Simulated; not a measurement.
# Ho2O2Cl2, r2SCAN: a self-consistent calculation at fixed positions

Program: an electronic-structure code (development build), plane waves with its own PAW datasets. The cell matches entry 9009168 of the Crystallography Open Database, at 1.022 times its volume per atom.

## Input

Lengths are in Å, energies in eV and positions fractional. Keys for the starting density, mixing and convergence are left out.

```yaml
crystal:
  lattice:
    - [3.92143, 0.0, 0.0]
    - [0.0, 3.92143, 0.0]
    - [0.0, 0.0, 6.650214]
  atoms:
    - { symbol: Ho, position: [0.0, 0.5, 0.17] }
    - { symbol: Ho, position: [0.5, 0.0, 0.83] }
    - { symbol: O, position: [0.0, 0.0, 0.0] }
    - { symbol: O, position: [0.5, 0.5, 0.0] }
    - { symbol: Cl, position: [0.0, 0.5, 0.63] }
    - { symbol: Cl, position: [0.5, 0.0, 0.37] }
kpoints:
  mp_grid: { grid: [5, 5, 3], shift: [0.0, 0.0, 0.0] }
magnetization:
  spin_polarized: false
scf:
  occupations: { method: fermi_dirac }
  lower_state_search: standard
hamiltonian:
  pseudopotentials: { kind: paw }
  xc: r2scan
basis:
  ecutwfc: 500
```

## Result

- Free energy: -25973.6201 eV per cell, -4328.9367 eV per atom (its zero depends on the PAW datasets)
- Energy extrapolated to zero smearing: -25973.2800 eV per cell
- Valence electrons: 68
- k-points at the start of the run: 38 (the crystal's symmetry wasn't imposed)
- Spin: not polarised

Electrons near each atom are the smooth valence density's integral over a sphere (radii in Å: Ho 1.40, O 0.95, Cl 1.28). The spheres may overlap, only waves up to 11 Å⁻¹ are summed, and the values aren't ionic charges.

| Atom | Electrons |
|---|---|
| Ho 1 | 18.88 |
| Ho 2 | 18.88 |
| O 3 | 5.75 |
| O 4 | 5.75 |
| Cl 5 | 6.27 |
| Cl 6 | 6.27 |

Long-wave Fourier components of the smooth valence density, as its integral over the cell times exp(-iG·r), in electrons:

| h k l | d, Å | Re | Im |
|---|---|---|---|
| 0 0 1 | 6.650 | 21.1 | 0.00 |
| 0 1 1 | 3.378 | 0.00 | 19.4 |
| 0 1 -1 | 3.378 | 0.00 | -19.4 |
| 1 0 1 | 3.378 | 0.00 | -19.4 |
| 1 0 -1 | 3.378 | 0.00 | 19.4 |
| 0 0 2 | 3.325 | -6.13 | 0.00 |
| 1 1 0 | 2.773 | -23.1 | 0.00 |
| 1 -1 0 | 2.773 | -23.1 | 0.00 |
| 1 1 1 | 2.559 | 0.28 | 0.00 |
| 1 1 -1 | 2.559 | 0.34 | 0.00 |
| 1 -1 1 | 2.559 | 0.31 | 0.00 |
| 1 -1 -1 | 2.559 | 0.31 | 0.00 |
| 0 1 2 | 2.536 | 0.00 | 25.4 |
| 0 1 -2 | 2.536 | 0.00 | -25.4 |

This state isn't known to be the ground state.
